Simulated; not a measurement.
# Sr2Se2O6, PBE: a self-consistent calculation at fixed positions

Program: an electronic-structure code (development build), plane waves with its own PAW datasets. The cell is strained, with displaced atoms. It was generated, and needn't be a real material.

## Input

Lengths are in Å, energies in eV and positions fractional. Keys for the starting density, mixing and convergence are left out.

```yaml
crystal:
  lattice:
    - [6.676233, 0.003402, -0.225561]
    - [0.002835, 5.551939, -0.090453]
    - [-1.501094, -0.070918, 4.348534]
  atoms:
    - { symbol: Sr, position: [0.686239, 0.248885, 0.312386] }
    - { symbol: Sr, position: [0.271966, 0.78923, 0.631213] }
    - { symbol: Se, position: [0.154414, 0.267074, 0.052579] }
    - { symbol: Se, position: [0.843931, 0.736504, 0.920929] }
    - { symbol: O, position: [0.131267, 0.249556, 0.690808] }
    - { symbol: O, position: [0.898509, 0.769249, 0.322994] }
    - { symbol: O, position: [0.336463, 0.513963, 0.155755] }
    - { symbol: O, position: [0.693397, 0.987678, 0.828515] }
    - { symbol: O, position: [0.68174, 0.521559, 0.822097] }
    - { symbol: O, position: [0.325681, 0.028358, 0.178099] }
kpoints:
  mp_grid: { grid: [3, 3, 4], shift: [0.5, 0.0, 0.5] }
magnetization:
  spin_polarized: false
scf:
  occupations: { method: fermi_dirac }
  lower_state_search: "off"
hamiltonian:
  pseudopotentials: { kind: paw }
  xc: pbe
basis:
  ecutwfc: 420
```

## Result

- Free energy: -21434.2033 eV per cell, -2143.4203 eV per atom (its zero depends on the PAW datasets)
- Energy extrapolated to zero smearing: -21434.2033 eV per cell
- Valence electrons: 88
- k-points at the start of the run: 18
- Spin: not polarised

Electrons near each atom are the smooth valence density's integral over a sphere (radii in Å: Sr 1.40, Se 1.40, O 0.95). The spheres may overlap, only waves up to 11 Å⁻¹ are summed, and the values aren't ionic charges.

| Atom | Electrons |
|---|---|
| Sr 1 | 7.97 |
| Sr 2 | 8.01 |
| Se 3 | 16.93 |
| Se 4 | 17.36 |
| O 5 | 5.84 |
| O 6 | 5.73 |
| O 7 | 5.69 |
| O 8 | 5.78 |
| O 9 | 5.94 |
| O 10 | 5.75 |

Long-wave Fourier components of the smooth valence density, as the integral over the cell of the density times exp(-iG·r), in electrons:

| h k l | d, Å | Re | Im |
|---|---|---|---|
| 1 0 0 | 6.237 | 10.3 | -0.72 |
| 0 1 0 | 5.550 | -0.07 | 0.52 |
| 1 0 -1 | 4.335 | 15.5 | -1.78 |
| 0 0 1 | 4.294 | 22.1 | 1.11 |
| 1 -1 0 | 4.167 | 16.7 | -2.74 |
| 1 1 0 | 4.125 | -17.4 | 1.16 |
| 1 1 -1 | 3.460 | -27.3 | 4.04 |
| 0 1 -1 | 3.451 | 6.82 | -2.31 |
| 1 -1 -1 | 3.374 | 22.3 | 0.08 |
| 0 1 1 | 3.344 | -13.8 | -2.23 |
| 2 0 0 | 3.119 | -26.3 | -1.05 |
| 2 0 -1 | 3.107 | -17.0 | 4.51 |
| 1 0 1 | 3.061 | -2.84 | 3.33 |
| 0 2 0 | 2.775 | -19.7 | 0.65 |

This state isn't known to be the ground state.
